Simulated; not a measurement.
# LiF6, PBE: a self-consistent calculation at fixed positions

Program: an electronic-structure code (development build), plane waves with its own PAW datasets. The cell is a crystal's, with a point defect. It was generated, and needn't be a real material.

## Input

Lengths are in Å, energies in eV and positions fractional. Keys for the starting density, mixing and convergence are left out.

```yaml
crystal:
  lattice:
    - [2.608961, 4.50335, -0.015156]
    - [-2.526142, 4.455535, -0.040216]
    - [-2.531261, 1.440548, 4.642644]
  atoms:
    - { symbol: Li, position: [0.482806, 0.005598, 0.490405] }
    - { symbol: F, position: [0.244487, 0.132695, 0.774232] }
    - { symbol: F, position: [0.624612, 0.474649, 0.754211] }
    - { symbol: F, position: [0.911046, 0.852615, 0.765361] }
    - { symbol: F, position: [0.752045, 0.889973, 0.230164] }
    - { symbol: F, position: [0.372172, 0.517753, 0.23725] }
    - { symbol: F, position: [0.104381, 0.144947, 0.224501] }
kpoints:
  mp_grid: { grid: [4, 5, 4], shift: [0.0, 0.5, 0.0] }
magnetization:
  spin_polarized: false
scf:
  occupations: { method: fermi_dirac }
  lower_state_search: "off"
hamiltonian:
  pseudopotentials: { kind: paw }
  xc: pbe
basis:
  ecutwfc: 420
```

## Result

- Free energy: -5038.3497 eV per cell, -719.7642 eV per atom (its zero depends on the PAW datasets)
- Energy extrapolated to zero smearing: -5037.9296 eV per cell
- Valence electrons: 45
- k-points at the start of the run: 42
- Spin: not polarised

Electrons near each atom are the smooth valence density's integral over a sphere (radii in Å: Li 1.40, F 0.96). The spheres may overlap, only waves up to 11 Å⁻¹ are summed, and the values aren't ionic charges.

| Atom | Electrons |
|---|---|
| Li 1 | 2.98 |
| F 2 | 6.32 |
| F 3 | 6.32 |
| F 4 | 6.30 |
| F 5 | 6.32 |
| F 6 | 6.32 |
| F 7 | 6.33 |

Long-wave Fourier components of the smooth valence density, as its integral over the cell times exp(-iG·r), in electrons:

| h k l | d, Å | Re | Im |
|---|---|---|---|
| 0 0 1 | 4.664 | 1.82 | -0.10 |
| 1 1 0 | 4.281 | -0.10 | 0.64 |
| 1 0 0 | 4.279 | -0.37 | -0.80 |
| 0 1 1 | 4.196 | -0.23 | -1.16 |
| 1 0 -1 | 3.775 | 6.18 | -0.95 |
| 0 1 0 | 3.761 | 5.95 | -0.90 |
| 1 1 1 | 3.751 | 5.54 | 0.28 |
| 1 1 -1 | 2.774 | -2.28 | -0.38 |
| 1 0 1 | 2.763 | -0.45 | 0.08 |
| 0 1 2 | 2.723 | -1.21 | 0.89 |
| 2 1 0 | 2.602 | -11.9 | 1.08 |
| 1 -1 -1 | 2.567 | -13.2 | 0.05 |
| 1 2 1 | 2.560 | -11.2 | -0.15 |
| 0 1 -1 | 2.380 | -0.76 | 0.30 |

This state isn't known to be the ground state.
